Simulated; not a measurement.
# CsZn4As3, r2SCAN: a self-consistent calculation at fixed positions

Program: an electronic-structure code (development build), plane waves with its own PAW datasets. The cell is strained, with displaced atoms. It was generated, and needn't be a real material.

## Input

Lengths are in Å, energies in eV and positions fractional. Keys for the starting density, mixing and convergence are left out.

```yaml
crystal:
  lattice:
    - [4.307229, 0.046465, 0.043254]
    - [0.046465, 4.31808, -0.020251]
    - [0.109417, -0.051226, 10.796117]
  atoms:
    - { symbol: Cs, position: [0.938361, 0.987428, 0.484664] }
    - { symbol: Zn, position: [0.038375, 0.504764, 0.155843] }
    - { symbol: Zn, position: [0.493786, 0.036013, 0.153829] }
    - { symbol: Zn, position: [0.982867, 0.472688, 0.849856] }
    - { symbol: Zn, position: [0.498403, 0.979027, 0.859557] }
    - { symbol: As, position: [0.506191, 0.482607, 0.298333] }
    - { symbol: As, position: [0.507919, 0.515379, 0.718766] }
    - { symbol: As, position: [0.994874, 0.951418, 0.008582] }
kpoints:
  mp_grid: { grid: [4, 4, 2], shift: [0.0, 0.5, 0.5] }
magnetization:
  spin_polarized: false
scf:
  occupations: { method: fermi_dirac }
  lower_state_search: "off"
hamiltonian:
  pseudopotentials: { kind: paw }
  xc: r2scan
basis:
  ecutwfc: 500
```

## Result

- Free energy: -33584.9154 eV per cell, -4198.1144 eV per atom (its zero depends on the PAW datasets)
- Energy extrapolated to zero smearing: -33584.9122 eV per cell
- Valence electrons: 102
- k-points at the start of the run: 16
- Spin: not polarised

Electrons near each atom are the smooth valence density's integral over a sphere (radii in Å: Cs 1.40, Zn 1.40, As 1.40). The spheres may overlap, only waves up to 11 Å⁻¹ are summed, and the values aren't ionic charges.

| Atom | Electrons |
|---|---|
| Cs 1 | 6.69 |
| Zn 2 | 11.14 |
| Zn 3 | 11.14 |
| Zn 4 | 11.10 |
| Zn 5 | 11.12 |
| As 6 | 14.06 |
| As 7 | 14.05 |
| As 8 | 14.18 |

Long-wave Fourier components of the smooth valence density, as its integral over the cell times exp(-iG·r), in electrons:

| h k l | d, Å | Re | Im |
|---|---|---|---|
| 0 0 1 | 10.794 | 26.4 | -2.00 |
| 0 0 2 | 5.397 | -17.0 | 3.00 |
| 0 1 0 | 4.317 | -7.92 | 1.60 |
| 1 0 0 | 4.306 | -7.98 | 1.61 |
| 1 0 1 | 4.028 | 9.71 | -3.47 |
| 0 1 -1 | 4.022 | 16.2 | 3.58 |
| 0 1 1 | 3.995 | 9.59 | 0.74 |
| 1 0 -1 | 3.972 | 15.5 | -1.66 |
| 0 0 3 | 3.598 | -12.4 | -2.30 |
| 1 0 2 | 3.400 | 28.7 | -1.07 |
| 0 1 -2 | 3.388 | 34.1 | 6.41 |
| 0 1 2 | 3.355 | 33.9 | 2.39 |
| 1 0 -2 | 3.333 | 35.0 | 4.06 |
| 1 1 0 | 3.082 | -0.31 | 4.38 |

This state isn't known to be the ground state.
